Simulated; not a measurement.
# Mn3ZnN, r2SCAN +U: a self-consistent calculation at fixed positions

Program: an electronic-structure code (development build), plane waves with its own PAW datasets. The cell is a slab in vacuum. It was generated, and needn't be a real material.

## Input

Lengths are in Å, energies in eV and positions fractional. Keys for the starting density, mixing and convergence are left out.

```yaml
crystal:
  lattice:
    - [3.908763, 0.0, 0.0]
    - [0.059218, 3.97286, 0.0]
    - [0.0, 0.0, 19.03759278]
  atoms:
    - { symbol: Mn, position: [0.495899, 0.494074, 0.44648502], spin: 4.5 }
    - { symbol: Mn, position: [0.020034, 0.521265, 0.55096996], spin: -4.5 }
    - { symbol: Mn, position: [0.469284, 0.989179, 0.54823581], spin: 4.5 }
    - { symbol: Zn, position: [0.036209, 0.018143, 0.44936857] }
    - { symbol: "N", position: [0.421128, 0.559427, 0.55351498] }
kpoints:
  mp_grid: { grid: [5, 5, 1], shift: [0.0, 0.0, 0.0] }
magnetization:
  spin_polarized: true
scf:
  occupations: { method: fermi_dirac }
hamiltonian:
  pseudopotentials: { kind: paw }
  xc: r2scan
  hubbard:
    projectors: all-electron-ortho-atomic
    sites: [{ species: Mn, l: d, u_eff: 3.7 }]
efield:
  axis: 3
  dipole_correction: true
basis:
  ecutwfc: 500
```

## Result

- Free energy: -15415.7208 eV per cell, -3083.1442 eV per atom (its zero depends on the PAW datasets)
- Energy extrapolated to zero smearing: -15415.6920 eV per cell
- Valence electrons: 62
- k-points at the start of the run: 13
- Spin: collinear
- Total spin moment of the cell: about 4.8 μB

Electrons near each atom are the smooth valence density's integral over a sphere (radii in Å: Mn 1.40, Zn 1.40, N 1.02). The spheres may overlap, only waves up to 11 Å⁻¹ are summed, and the values aren't ionic charges. The spin moments are the program's own, from other spheres that don't overlap.

| Atom | Electrons | Spin moment, μB |
|---|---|---|
| Mn 1 | 14.06 | 3.99 |
| Mn 2 | 15.30 | -2.88 |
| Mn 3 | 14.88 | 3.23 |
| Zn 4 | 11.32 | -0.05 |
| N 5 | 5.52 | 0.02 |

Long-wave Fourier components of the smooth valence density, as its integral over the cell times exp(-iG·r), in electrons:

| h k l | d, Å | Re | Im |
|---|---|---|---|
| 0 0 1 | 19.038 | -58.2 | 2.11 |
| 0 0 2 | 9.519 | 47.5 | -3.98 |
| 0 0 3 | 6.346 | -32.2 | 5.38 |
| 0 0 4 | 4.759 | 15.0 | -6.16 |
| 0 1 0 | 3.973 | -5.91 | 2.38 |
| 1 0 0 | 3.908 | -5.79 | -8.22 |
| 0 1 1 | 3.889 | 3.69 | -2.78 |
| 0 1 -1 | 3.889 | 7.14 | -1.68 |
| 1 0 1 | 3.829 | 6.44 | 7.70 |
| 1 0 -1 | 3.829 | 4.41 | 7.76 |
| 0 0 5 | 3.808 | 1.50 | 6.29 |
| 0 1 2 | 3.666 | -0.83 | 2.81 |
| 0 1 -2 | 3.666 | -7.21 | 0.81 |
| 1 0 2 | 3.615 | -6.27 | -6.26 |

This state isn't known to be the ground state.
